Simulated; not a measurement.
# RuAg2Sb2, r2SCAN: a self-consistent calculation at fixed positions

Program: an electronic-structure code (development build), plane waves with its own PAW datasets. The cell is a known structure type with other elements put in, at an estimated volume. It was generated, and needn't be a real material.

## Input

Lengths are in Å, energies in eV and positions fractional. Keys for the starting density, mixing and convergence are left out.

```yaml
crystal:
  lattice:
    - [0.0, 4.45721879, 0.0]
    - [4.45721879, 0.0, 0.0]
    - [2.22860889, 2.22860889, -5.26208455]
  atoms:
    - { symbol: Ru, position: [0.0, 0.0, 0.0] }
    - { symbol: Ag, position: [0.75, 0.25, 0.5] }
    - { symbol: Ag, position: [0.25, 0.75, 0.5] }
    - { symbol: Sb, position: [0.3842, 0.3842, 0.2316] }
    - { symbol: Sb, position: [0.6158, 0.6158, 0.7684] }
kpoints:
  mp_grid: { grid: [5, 5, 4], shift: [0.0, 0.0, 0.5] }
magnetization:
  spin_polarized: false
scf:
  occupations: { method: fermi_dirac }
  lower_state_search: "off"
hamiltonian:
  pseudopotentials: { kind: paw }
  xc: r2scan
basis:
  ecutwfc: 500
```

## Result

- Free energy: -34091.2332 eV per cell, -6818.2466 eV per atom (its zero depends on the PAW datasets)
- Energy extrapolated to zero smearing: -34091.1550 eV per cell
- Valence electrons: 84
- k-points at the start of the run: 30
- Spin: not polarised

Electrons near each atom are the smooth valence density's integral over a sphere (radii in Å: Ru 1.40, Ag 1.40, Sb 1.40). The spheres may overlap, only waves up to 11 Å⁻¹ are summed, and the values aren't ionic charges.

| Atom | Electrons |
|---|---|
| Ru 1 | 14.66 |
| Ag 2 | 18.29 |
| Ag 3 | 18.29 |
| Sb 4 | 13.42 |
| Sb 5 | 13.42 |

Long-wave Fourier components of the smooth valence density, as its integral over the cell times exp(-iG·r), in electrons:

| h k l | d, Å | Re | Im |
|---|---|---|---|
| 0 0 1 | 5.262 | -16.5 | 0.00 |
| 0 1 0 | 4.104 | -4.29 | 0.00 |
| 0 1 1 | 4.104 | -4.29 | 0.00 |
| 1 0 0 | 4.104 | -4.29 | 0.00 |
| 1 0 1 | 4.104 | -4.29 | 0.00 |
| 1 1 1 | 3.152 | 2.39 | 0.00 |
| 1 -1 0 | 3.152 | 2.40 | 0.00 |
| 0 1 2 | 2.757 | 18.4 | 0.00 |
| 1 0 2 | 2.757 | 18.4 | 0.00 |
| 0 1 -1 | 2.757 | 18.4 | 0.00 |
| 1 0 -1 | 2.757 | 18.4 | 0.00 |
| 1 1 2 | 2.704 | 33.8 | 0.00 |
| 1 -1 1 | 2.704 | 33.8 | 0.00 |
| 1 -1 -1 | 2.704 | 33.8 | 0.00 |

This state isn't known to be the ground state.
